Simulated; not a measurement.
# Lu2Si2Ga, r2SCAN: a self-consistent calculation at fixed positions

Program: an electronic-structure code (development build), plane waves with its own PAW datasets. The cell is a known structure type with other elements put in, then strained and with its atoms displaced. It was generated, and needn't be a real material.

## Input

Lengths are in Å, energies in eV and positions fractional. Keys for the starting density, mixing and convergence are left out.

```yaml
crystal:
  lattice:
    - [0.013012, 0.002264, 4.055109]
    - [4.254916, -2.814936, 2.039638]
    - [4.219745, 2.781999, -2.012267]
  atoms:
    - { symbol: Lu, position: [0.517802, 0.686469, 0.720035] }
    - { symbol: Lu, position: [0.470693, 0.293613, 0.271113] }
    - { symbol: Si, position: [0.773977, 0.714414, 0.288719] }
    - { symbol: Si, position: [0.238274, 0.284528, 0.709172] }
    - { symbol: Ga, position: [0.999715, 0.986946, 0.992543] }
kpoints:
  mp_grid: { grid: [6, 4, 4], shift: [0.5, 0.0, 0.0] }
magnetization:
  spin_polarized: false
scf:
  occupations: { method: fermi_dirac }
  lower_state_search: "off"
hamiltonian:
  pseudopotentials: { kind: paw }
  xc: r2scan
basis:
  ecutwfc: 500
```

## Result

- Free energy: -34559.1292 eV per cell, -6911.8258 eV per atom (its zero depends on the PAW datasets)
- Energy extrapolated to zero smearing: -34559.0990 eV per cell
- Valence electrons: 71
- k-points at the start of the run: 48
- Spin: not polarised

Electrons near each atom are the smooth valence density's integral over a sphere (radii in Å: Lu 1.40, Si 1.40, Ga 1.40). The spheres may overlap, only waves up to 11 Å⁻¹ are summed, and the values aren't ionic charges.

| Atom | Electrons |
|---|---|
| Lu 1 | 22.93 |
| Lu 2 | 22.92 |
| Si 3 | 3.55 |
| Si 4 | 3.56 |
| Ga 5 | 12.16 |

Long-wave Fourier components of the smooth valence density, as its integral over the cell times exp(-iG·r), in electrons:

| h k l | d, Å | Re | Im |
|---|---|---|---|
| 0 1 0 | 4.689 | -3.96 | 0.03 |
| 0 0 1 | 4.655 | 3.06 | 0.33 |
| 0 1 1 | 4.237 | -20.6 | -1.82 |
| 1 1 0 | 3.667 | 13.6 | 1.69 |
| 1 0 -1 | 3.649 | 18.1 | -0.20 |
| 1 0 0 | 3.286 | -25.8 | -1.29 |
| 1 1 -1 | 3.282 | -25.4 | -2.26 |
| 0 1 -1 | 2.800 | 39.5 | 1.45 |
| 1 2 0 | 2.607 | 35.5 | 5.72 |
| 1 1 1 | 2.597 | 37.6 | 4.79 |
| 1 -1 -1 | 2.596 | 33.3 | -2.43 |
| 1 0 -2 | 2.583 | 36.5 | -1.34 |
| 0 2 1 | 2.530 | 30.2 | 5.16 |
| 0 1 2 | 2.514 | 26.2 | 3.62 |

This state isn't known to be the ground state.
